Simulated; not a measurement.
# Cl2NaIO4, a composed functional: a self-consistent calculation at fixed positions

Program: an electronic-structure code (development build), plane waves with its own PAW datasets. The cell is a known structure type with other elements put in, then strained and with its atoms displaced. It was generated, and needn't be a real material.

## Input

Lengths are in Å, energies in eV and positions fractional. Keys for the starting density, mixing and convergence are left out.

```yaml
crystal:
  lattice:
    - [3.822752, -0.02694, -0.0573]
    - [-0.02694, 3.874169, -0.087096]
    - [-0.139632, -0.21224, 9.137028]
  atoms:
    - { symbol: Cl, position: [0.556029, 0.515652, 0.745174] }
    - { symbol: Cl, position: [0.51318, 0.465505, 0.250461] }
    - { symbol: Na, position: [0.989466, 0.971411, 0.988584] }
    - { symbol: I, position: [0.033913, 0.020488, 0.510476] }
    - { symbol: O, position: [0.547415, 0.032553, 0.85899] }
    - { symbol: O, position: [0.990046, 0.505674, 0.852711] }
    - { symbol: O, position: [0.49867, 0.921898, 0.137662] }
    - { symbol: O, position: [0.023763, 0.497744, 0.135] }
kpoints:
  mp_grid: { grid: [5, 5, 2], shift: [0.0, 0.5, 0.0] }
magnetization:
  spin_polarized: false
scf:
  occupations: { method: fermi_dirac, width: 0.1474 }
  lower_state_search: "off"
hamiltonian:
  pseudopotentials: { kind: paw }
  xc: { exchange: rpbe, correlation: pbe }
basis:
  ecutwfc: 420
```

## Result

- Free energy: -13438.6125 eV per cell, -1679.8266 eV per atom (its zero depends on the PAW datasets)
- Energy extrapolated to zero smearing: -13438.3679 eV per cell
- Valence electrons: 64
- k-points at the start of the run: 26
- Spin: not polarised

Electrons near each atom are the smooth valence density's integral over a sphere (radii in Å: Cl 1.28, Na 1.40, I 1.40, O 0.95). The spheres may overlap, only waves up to 11 Å⁻¹ are summed, and the values aren't ionic charges.

| Atom | Electrons |
|---|---|
| Cl 1 | 5.97 |
| Cl 2 | 5.88 |
| Na 3 | 8.73 |
| I 4 | 14.94 |
| O 5 | 5.33 |
| O 6 | 5.39 |
| O 7 | 5.30 |
| O 8 | 5.30 |

Long-wave Fourier components of the smooth valence density, as its integral over the cell times exp(-iG·r), in electrons:

| h k l | d, Å | Re | Im |
|---|---|---|---|
| 0 0 1 | 9.127 | 7.31 | 2.02 |
| 0 0 2 | 4.563 | 6.79 | -1.08 |
| 0 1 0 | 3.871 | 10.1 | 0.68 |
| 1 0 0 | 3.821 | 11.0 | 0.74 |
| 0 1 -1 | 3.624 | -5.59 | 2.28 |
| 1 0 -1 | 3.564 | -1.08 | 1.57 |
| 0 1 1 | 3.506 | -3.31 | 4.98 |
| 1 0 1 | 3.487 | -6.50 | 5.19 |
| 0 0 3 | 3.042 | -18.4 | 2.35 |
| 0 1 -2 | 3.021 | 20.9 | -0.21 |
| 1 0 -2 | 2.975 | 24.7 | -3.18 |
| 0 1 2 | 2.887 | 24.6 | 0.46 |
| 1 0 2 | 2.886 | 19.4 | -3.16 |
| 1 -1 0 | 2.740 | 5.46 | -0.56 |

This state isn't known to be the ground state.
